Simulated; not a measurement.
# Hf2O4, revPBE0: a self-consistent calculation at fixed positions

Program: an electronic-structure code (development build), plane waves with its own PAW datasets. The cell is strained, with displaced atoms. It was generated, and needn't be a real material.

## Input

Lengths are in Å, energies in eV and positions fractional. Keys for the starting density, mixing and convergence are left out.

```yaml
crystal:
  lattice:
    - [-2.54973, 5.145397, 2.581046]
    - [2.558763, 0.0109, 2.568278]
    - [2.56036, 2.573362, 0.009303]
  atoms:
    - { symbol: Hf, position: [0.98613, 0.981761, 0.008521] }
    - { symbol: Hf, position: [0.54788, 0.528388, 0.972622] }
    - { symbol: O, position: [0.116724, 0.354428, 0.205323] }
    - { symbol: O, position: [0.634021, 0.885754, 0.206574] }
    - { symbol: O, position: [0.379556, 0.164906, 0.705256] }
    - { symbol: O, position: [0.9069, 0.621185, 0.691849] }
kpoints:
  mp_grid: { grid: [2, 4, 4], shift: [0, 0, 0] }
magnetization:
  spin_polarized: false
scf:
  occupations: { method: fermi_dirac }
hamiltonian:
  pseudopotentials: { kind: paw }
  xc: revpbe0
basis:
  ecutwfc: 420
```

## Result

The hybrid ran on the mesh above. Its free energy and density were then corrected to a 3×6×6 mesh, by adding the change that a revPBE run showed between the two meshes.

- Free energy: -33734.2868 eV per cell, -5622.3811 eV per atom (its zero depends on the PAW datasets)
- Valence electrons: 76
- k-points at the start of the run: 20
- Spin: not polarised

Electrons near each atom are the smooth valence density's integral over a sphere (radii in Å: Hf 1.40, O 0.95). The spheres may overlap, only waves up to 11 Å⁻¹ are summed, and the values aren't ionic charges.

| Atom | Electrons |
|---|---|
| Hf 1 | 24.21 |
| Hf 2 | 24.00 |
| O 3 | 5.80 |
| O 4 | 5.92 |
| O 5 | 5.75 |
| O 6 | 5.92 |

Long-wave Fourier components of the smooth valence density, as its integral over the cell times exp(-iG·r), in electrons:

| h k l | d, Å | Re | Im |
|---|---|---|---|
| 1 0 0 | 5.928 | 2.04 | 8.27 |
| 1 0 1 | 3.095 | 0.85 | 2.92 |
| 0 1 1 | 3.091 | 0.93 | -0.56 |
| 0 1 0 | 3.090 | -0.17 | 3.70 |
| 1 1 1 | 2.971 | 31.5 | -3.06 |
| 2 0 0 | 2.964 | 33.1 | -7.02 |
| 0 0 1 | 2.957 | 33.6 | 1.90 |
| 1 -1 0 | 2.954 | 34.5 | -2.35 |
| 2 0 1 | 2.570 | 13.5 | -7.61 |
| 1 1 0 | 2.567 | 12.8 | -2.43 |
| 1 -1 -1 | 2.557 | 15.0 | 0.96 |
| 2 1 1 | 2.365 | 0.86 | 12.5 |
| 1 0 -1 | 2.349 | 0.44 | 8.68 |
| 2 -1 0 | 2.348 | -0.54 | 5.53 |

This state isn't known to be the ground state.
